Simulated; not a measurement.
# Ni3B6Yb2, PBE: a self-consistent calculation at fixed positions

Program: an electronic-structure code (development build), plane waves with its own PAW datasets. The cell is strained, with displaced atoms. It was generated, and needn't be a real material.

## Input

Lengths are in Å, energies in eV and positions fractional. Keys for the starting density, mixing and convergence are left out.

```yaml
crystal:
  lattice:
    - [3.824621, 4.321736, 0.009807]
    - [3.796469, -4.29678, -0.001782]
    - [-0.003623, -0.004638, -3.470234]
  atoms:
    - { symbol: Ni, position: [0.259398, 0.187892, 0.990673] }
    - { symbol: Ni, position: [0.750568, 0.768207, 0.032268] }
    - { symbol: B, position: [0.38127, 0.074267, 0.53896] }
    - { symbol: B, position: [0.590234, 0.889822, 0.51187] }
    - { symbol: B, position: [0.051802, 0.385616, 0.4922] }
    - { symbol: B, position: [0.930115, 0.612609, 0.474511] }
    - { symbol: B, position: [0.373539, 0.374899, 0.493836] }
    - { symbol: B, position: [0.614032, 0.578835, 0.545617] }
    - { symbol: Yb, position: [0.275389, 0.684274, 0.031045] }
    - { symbol: Yb, position: [0.697433, 0.257871, 0.987292] }
    - { symbol: Ni, position: [0.965119, 0.981078, 0.51701] }
kpoints:
  mp_grid: { grid: [3, 3, 5], shift: [0.5, 0.5, 0.5] }
magnetization:
  spin_polarized: false
scf:
  occupations: { method: fermi_dirac }
  lower_state_search: "off"
hamiltonian:
  pseudopotentials: { kind: paw }
  xc: pbe
basis:
  ecutwfc: 420
```

## Result

- Free energy: -46047.9424 eV per cell, -4186.1766 eV per atom (its zero depends on the PAW datasets)
- Energy extrapolated to zero smearing: -46047.7837 eV per cell
- Valence electrons: 120
- k-points at the start of the run: 23
- Spin: not polarised

Electrons near each atom are the smooth valence density's integral over a sphere (radii in Å: Ni 1.38, B 1.15, Yb 1.40). The spheres may overlap, only waves up to 11 Å⁻¹ are summed, and the values aren't ionic charges.

| Atom | Electrons |
|---|---|
| Ni 1 | 18.37 |
| Ni 2 | 18.33 |
| B 3 | 3.37 |
| B 4 | 3.18 |
| B 5 | 3.11 |
| B 6 | 3.29 |
| B 7 | 3.36 |
| B 8 | 3.29 |
| Yb 9 | 22.28 |
| Yb 10 | 22.32 |
| Ni 11 | 17.98 |

Long-wave Fourier components of the smooth valence density, as its integral over the cell times exp(-iG·r), in electrons:

| h k l | d, Å | Re | Im |
|---|---|---|---|
| 1 0 0 | 5.728 | 2.07 | 2.51 |
| 0 1 0 | 5.691 | 11.5 | 1.20 |
| 1 -1 0 | 4.309 | 11.2 | -0.66 |
| 1 1 0 | 3.811 | 14.4 | 10.9 |
| 0 0 1 | 3.470 | 39.4 | -1.95 |
| 1 0 -1 | 2.972 | -18.9 | -3.95 |
| 1 0 1 | 2.964 | -21.3 | -2.90 |
| 0 1 1 | 2.963 | -4.42 | 0.54 |
| 0 1 -1 | 2.962 | -19.4 | -5.37 |
| 2 0 0 | 2.864 | -39.3 | 2.95 |
| 0 2 0 | 2.845 | -33.7 | -12.8 |
| 1 -1 -1 | 2.706 | -18.6 | -3.86 |
| 1 -1 1 | 2.699 | -13.1 | -1.65 |
| 2 -1 0 | 2.694 | 22.2 | 5.41 |

This state isn't known to be the ground state.
